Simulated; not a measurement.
# Na4O8Co2Ge2, a composed functional +U: a self-consistent calculation at fixed positions

Program: an electronic-structure code (development build), plane waves with its own PAW datasets. The cell is disordered. It was generated, and needn't be a real material.

## Input

Lengths are in Å, energies in eV and positions fractional. Keys for the starting density, mixing and convergence are left out.

```yaml
crystal:
  lattice:
    - [6.027133, -0.221921, -0.634953]
    - [-0.297129, 5.812271, -1.366347]
    - [0.393164, -0.014904, 6.630344]
  atoms:
    - { symbol: Na, position: [0.402602, 0.845241, 0.66067] }
    - { symbol: Na, position: [0.560248, 0.603784, 0.106961] }
    - { symbol: O, position: [0.625015, 0.969492, 0.993155] }
    - { symbol: O, position: [0.133058, 0.169746, 0.535357] }
    - { symbol: O, position: [0.934895, 0.559194, 0.926265] }
    - { symbol: O, position: [0.389783, 0.189555, 0.954485] }
    - { symbol: O, position: [0.648036, 0.550362, 0.736959] }
    - { symbol: O, position: [0.061863, 0.829867, 0.887062] }
    - { symbol: Na, position: [0.896887, 0.731652, 0.52378] }
    - { symbol: Na, position: [0.649778, 0.116393, 0.373414] }
    - { symbol: Co, position: [0.204785, 0.886921, 0.255542] }
    - { symbol: Co, position: [0.733544, 0.222865, 0.814623] }
    - { symbol: O, position: [0.910425, 0.990683, 0.097748] }
    - { symbol: O, position: [0.33414, 0.388708, 0.789964] }
    - { symbol: Ge, position: [0.94171, 0.367774, 0.16925] }
    - { symbol: Ge, position: [0.302085, 0.411079, 0.381596] }
kpoints:
  mp_grid: { grid: [3, 3, 3], shift: [0.0, 0.0, 0.5] }
magnetization:
  spin_polarized: false
scf:
  occupations: { method: fermi_dirac }
  lower_state_search: "off"
hamiltonian:
  pseudopotentials: { kind: paw }
  xc: { exchange: { pbe: 0.15, b88: 0.85 }, correlation: lyp }
  hubbard:
    projectors: all-electron-ortho-atomic
    sites: [{ species: Co, l: d, u: 3.68, j: 0.94 }]
basis:
  ecutwfc: 420
```

## Result

- Free energy: -29355.4172 eV per cell, -1834.7136 eV per atom (its zero depends on the PAW datasets)
- Energy extrapolated to zero smearing: -29355.2135 eV per cell
- Valence electrons: 146
- k-points at the start of the run: 14
- Spin: not polarised

Electrons near each atom are the smooth valence density's integral over a sphere (radii in Å: Na 1.40, O 0.95, Co 1.39, Ge 1.40). The spheres may overlap, only waves up to 11 Å⁻¹ are summed, and the values aren't ionic charges.

| Atom | Electrons |
|---|---|
| Na 1 | 8.33 |
| Na 2 | 8.34 |
| O 3 | 5.39 |
| O 4 | 5.39 |
| O 5 | 5.36 |
| O 6 | 5.31 |
| O 7 | 5.35 |
| O 8 | 5.31 |
| Na 9 | 8.29 |
| Na 10 | 8.34 |
| Co 11 | 16.09 |
| Co 12 | 16.18 |
| O 13 | 5.39 |
| O 14 | 5.26 |
| Ge 15 | 12.86 |
| Ge 16 | 12.72 |

Eigenvalues of the Hubbard occupation matrices (for one spin):

- Co 11 3d: 0.46 0.61 0.95 0.97 0.97
- Co 12 3d: 0.36 0.63 0.94 0.97 0.99

Long-wave Fourier components of the smooth valence density, as its integral over the cell times exp(-iG·r), in electrons:

| h k l | d, Å | Re | Im |
|---|---|---|---|
| 0 0 1 | 6.447 | 11.2 | -6.42 |
| 1 0 0 | 6.042 | 2.20 | 1.81 |
| 0 1 0 | 5.797 | 2.35 | -10.3 |
| 0 1 -1 | 4.930 | -4.61 | -0.70 |
| 1 0 -1 | 4.551 | 20.5 | 30.2 |
| 1 -1 0 | 4.346 | -10.8 | -7.26 |
| 1 0 1 | 4.279 | -15.9 | 4.83 |
| 1 1 0 | 4.037 | 11.9 | 1.74 |
| 0 1 1 | 3.878 | 3.65 | -6.98 |
| 1 -1 1 | 3.849 | -5.58 | -4.50 |
| 1 1 -1 | 3.791 | 12.5 | -5.39 |
| 1 -1 -1 | 3.400 | -13.9 | 0.23 |
| 0 0 2 | 3.223 | -12.6 | 10.1 |
| 0 1 -2 | 3.152 | -18.0 | 4.65 |

This state isn't known to be the ground state.
